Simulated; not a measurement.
# F10K4P2, a composed functional: a self-consistent calculation at fixed positions

Program: an electronic-structure code (development build), plane waves with its own PAW datasets. The cell is a known structure type with other elements put in, at an estimated volume. It was generated, and needn't be a real material.

## Input

Lengths are in Å, energies in eV and positions fractional. Keys for the starting density, mixing and convergence are left out.

```yaml
crystal:
  lattice:
    - [6.196613, 0.0, 0.0]
    - [3.098306, -6.783128, 0.0]
    - [0.0, 0.0, -6.441738]
  atoms:
    - { symbol: F, position: [0.333, 0.778, 0.028] }
    - { symbol: F, position: [0.667, 0.222, 0.528] }
    - { symbol: F, position: [0.111, 0.222, 0.972] }
    - { symbol: F, position: [0.889, 0.778, 0.472] }
    - { symbol: F, position: [0.667, 0.222, 0.972] }
    - { symbol: F, position: [0.333, 0.778, 0.472] }
    - { symbol: F, position: [0.889, 0.778, 0.028] }
    - { symbol: F, position: [0.111, 0.222, 0.528] }
    - { symbol: K, position: [0.578, 0.844, 0.75] }
    - { symbol: K, position: [0.422, 0.156, 0.25] }
    - { symbol: K, position: [0.25, 0.5, 0.75] }
    - { symbol: K, position: [0.75, 0.5, 0.25] }
    - { symbol: P, position: [0.911, 0.178, 0.75] }
    - { symbol: P, position: [0.089, 0.822, 0.25] }
    - { symbol: F, position: [0.759, 0.482, 0.75] }
    - { symbol: F, position: [0.241, 0.518, 0.25] }
kpoints:
  mp_grid: { grid: [3, 3, 3], shift: [0.0, 0.0, 0.5] }
magnetization:
  spin_polarized: false
scf:
  occupations: { method: fermi_dirac, width: 0.021 }
  lower_state_search: "off"
hamiltonian:
  pseudopotentials: { kind: paw }
  xc: { exchange: { pbe: 0.5, b88: 0.5 }, correlation: pbesol }
basis:
  ecutwfc: 420
```

## Result

- Free energy: -15808.4616 eV per cell, -988.0289 eV per atom (its zero depends on the PAW datasets)
- Energy extrapolated to zero smearing: -15808.4616 eV per cell
- Valence electrons: 116
- k-points at the start of the run: 8
- Spin: not polarised

Electrons near each atom are the smooth valence density's integral over a sphere (radii in Å: F 0.96, K 1.40, P 1.39). The spheres may overlap, only waves up to 11 Å⁻¹ are summed, and the values aren't ionic charges.

| Atom | Electrons |
|---|---|
| F 1 | 6.66 |
| F 2 | 6.66 |
| F 3 | 6.66 |
| F 4 | 6.66 |
| F 5 | 6.66 |
| F 6 | 6.66 |
| F 7 | 6.66 |
| F 8 | 6.66 |
| K 9 | 7.89 |
| K 10 | 7.89 |
| K 11 | 7.80 |
| K 12 | 7.80 |
| P 13 | 4.27 |
| P 14 | 4.27 |
| F 15 | 6.64 |
| F 16 | 6.64 |

Long-wave Fourier components of the smooth valence density, as its integral over the cell times exp(-iG·r), in electrons:

| h k l | d, Å | Re | Im |
|---|---|---|---|
| 0 1 0 | 6.783 | -7.46 | 0.00 |
| 1 0 0 | 5.636 | 0.76 | 0.00 |
| 1 1 0 | 5.636 | 0.76 | 0.00 |
| 0 1 1 | 4.671 | 4.14 | 0.00 |
| 0 1 -1 | 4.671 | -4.14 | 0.00 |
| 1 0 1 | 4.242 | -9.38 | 0.00 |
| 1 0 -1 | 4.242 | 9.38 | 0.00 |
| 1 1 1 | 4.242 | 9.38 | 0.00 |
| 1 1 -1 | 4.242 | -9.38 | 0.00 |
| 1 2 0 | 3.653 | -7.57 | 0.00 |
| 1 -1 0 | 3.653 | -7.57 | 0.00 |
| 0 2 0 | 3.392 | -27.4 | 0.00 |
| 0 0 2 | 3.221 | 6.56 | 0.00 |
| 1 2 1 | 3.178 | 14.6 | 0.00 |

This state isn't known to be the ground state.
